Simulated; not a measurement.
# Cu2CdSnS4, PBE: a self-consistent calculation at fixed positions

Program: an electronic-structure code (development build), plane waves with its own PAW datasets. The cell is a known structure type with other elements put in, then strained and with its atoms displaced. It was generated, and needn't be a real material.

## Input

Lengths are in Å, energies in eV and positions fractional. Keys for the starting density, mixing and convergence are left out.

```yaml
crystal:
  lattice:
    - [-0.084209, 5.556086, -0.04289]
    - [5.53175, -0.084209, 0.037037]
    - [2.686798, 2.778754, -5.345739]
  atoms:
    - { symbol: Cu, position: [0.936706, 0.009531, 0.990042] }
    - { symbol: Cu, position: [0.74508, 0.287573, 0.506012] }
    - { symbol: Cd, position: [0.17455, 0.751459, 0.516025] }
    - { symbol: Sn, position: [0.475152, 0.469203, 0.005757] }
    - { symbol: S, position: [0.371417, 0.878605, 0.730795] }
    - { symbol: S, position: [0.168986, 0.136858, 0.210988] }
    - { symbol: S, position: [0.893129, 0.378762, 0.726931] }
    - { symbol: S, position: [0.631881, 0.658639, 0.278328] }
kpoints:
  mp_grid: { grid: [4, 4, 4], shift: [0.0, 0.5, 0.5] }
magnetization:
  spin_polarized: false
scf:
  occupations: { method: fermi_dirac }
  lower_state_search: "off"
hamiltonian:
  pseudopotentials: { kind: paw }
  xc: pbe
basis:
  ecutwfc: 420
```

## Result

- Free energy: -31136.4950 eV per cell, -3892.0619 eV per atom (its zero depends on the PAW datasets)
- Energy extrapolated to zero smearing: -31136.4923 eV per cell
- Valence electrons: 96
- k-points at the start of the run: 32
- Spin: not polarised

Electrons near each atom are the smooth valence density's integral over a sphere (radii in Å: Cu 1.40, Cd 1.40, Sn 1.40, S 1.32). The spheres may overlap, only waves up to 11 Å⁻¹ are summed, and the values aren't ionic charges.

| Atom | Electrons |
|---|---|
| Cu 1 | 18.77 |
| Cu 2 | 18.63 |
| Cd 3 | 19.32 |
| Sn 4 | 12.61 |
| S 5 | 5.36 |
| S 6 | 5.84 |
| S 7 | 5.87 |
| S 8 | 5.45 |

Long-wave Fourier components of the smooth valence density, as its integral over the cell times exp(-iG·r), in electrons:

| h k l | d, Å | Re | Im |
|---|---|---|---|
| 0 0 1 | 5.342 | -6.80 | 3.18 |
| 1 0 1 | 4.959 | -1.04 | 4.68 |
| 0 1 0 | 4.938 | 2.89 | -2.36 |
| 1 0 0 | 4.897 | 11.5 | 5.83 |
| 0 1 1 | 4.884 | 10.5 | -3.84 |
| 1 -1 0 | 3.979 | -5.26 | -4.72 |
| 1 1 1 | 3.861 | -5.75 | 10.0 |
| 1 -1 1 | 3.223 | 50.0 | 3.61 |
| 1 -1 -1 | 3.160 | 49.1 | 28.8 |
| 1 1 2 | 3.131 | 49.1 | 19.1 |
| 1 1 0 | 3.127 | 46.5 | -0.10 |
| 1 0 2 | 3.019 | 7.43 | 7.35 |
| 0 1 -1 | 3.012 | 11.3 | -3.28 |
| 1 0 -1 | 2.977 | 0.24 | -1.69 |

This state isn't known to be the ground state.
